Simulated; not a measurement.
# SrPd, PBEsol with spin-orbit coupling: a self-consistent calculation at fixed positions

Program: an electronic-structure code (development build), plane waves with its own PAW datasets. The cell is a known structure type with other elements put in, at an estimated volume. It was generated, and needn't be a real material.

## Input

Lengths are in Å, energies in eV and positions fractional. Keys for the starting density, mixing and convergence are left out.

```yaml
crystal:
  lattice:
    - [3.708515, 0.0, 0.0]
    - [0.0, 3.708515, 0.0]
    - [0.0, 0.0, 3.708515]
  atoms:
    - { symbol: Sr, position: [0.5, 0.5, 0.5] }
    - { symbol: Pd, position: [0.0, 0.0, 0.0], spin: 1, spin_axis: [0.0, 0.0, 1.0] }
kpoints:
  mp_grid: { grid: [5, 5, 5], shift: [0.5, 0.5, 0.5] }
magnetization:
  noncollinear: true
  spin_orbit: true
scf:
  occupations: { method: fermi_dirac }
hamiltonian:
  pseudopotentials: { kind: paw_fr }
  xc: pbesol
basis:
  ecutwfc: 420
```

## Result

- Free energy: -10402.3826 eV per cell, -5201.1913 eV per atom (its zero depends on the PAW datasets)
- Energy extrapolated to zero smearing: -10402.3663 eV per cell
- Valence electrons: 28
- k-points at the start of the run: 18
- Spin: spinor wavefunctions, with every site's spin moment under 0.01 μB

Electrons near each atom are the smooth valence density's integral over a sphere (radii in Å: Sr 1.40, Pd 1.40). The spheres may overlap, only waves up to 11 Å⁻¹ are summed, and the values aren't ionic charges.

| Atom | Electrons |
|---|---|
| Sr 1 | 8.08 |
| Pd 2 | 17.17 |

Long-wave Fourier components of the smooth valence density, as the integral over the cell of the density times exp(-iG·r), in electrons:

| h k l | d, Å | Re | Im |
|---|---|---|---|
| 0 0 1 | 3.708 | 7.75 | 0.00 |
| 0 1 0 | 3.708 | 7.75 | 0.00 |
| 1 0 0 | 3.708 | 7.75 | 0.00 |
| 0 1 1 | 2.622 | 14.2 | 0.00 |
| 0 1 -1 | 2.622 | 14.2 | 0.00 |
| 1 0 1 | 2.622 | 14.2 | 0.00 |
| 1 0 -1 | 2.622 | 14.2 | 0.00 |
| 1 1 0 | 2.622 | 14.2 | 0.00 |
| 1 -1 0 | 2.622 | 14.2 | 0.00 |
| 1 1 1 | 2.141 | 5.38 | 0.00 |
| 1 1 -1 | 2.141 | 5.38 | 0.00 |
| 1 -1 1 | 2.141 | 5.38 | 0.00 |
| 1 -1 -1 | 2.141 | 5.38 | 0.00 |
| 0 0 2 | 1.854 | 8.41 | 0.00 |

This state isn't known to be the ground state.
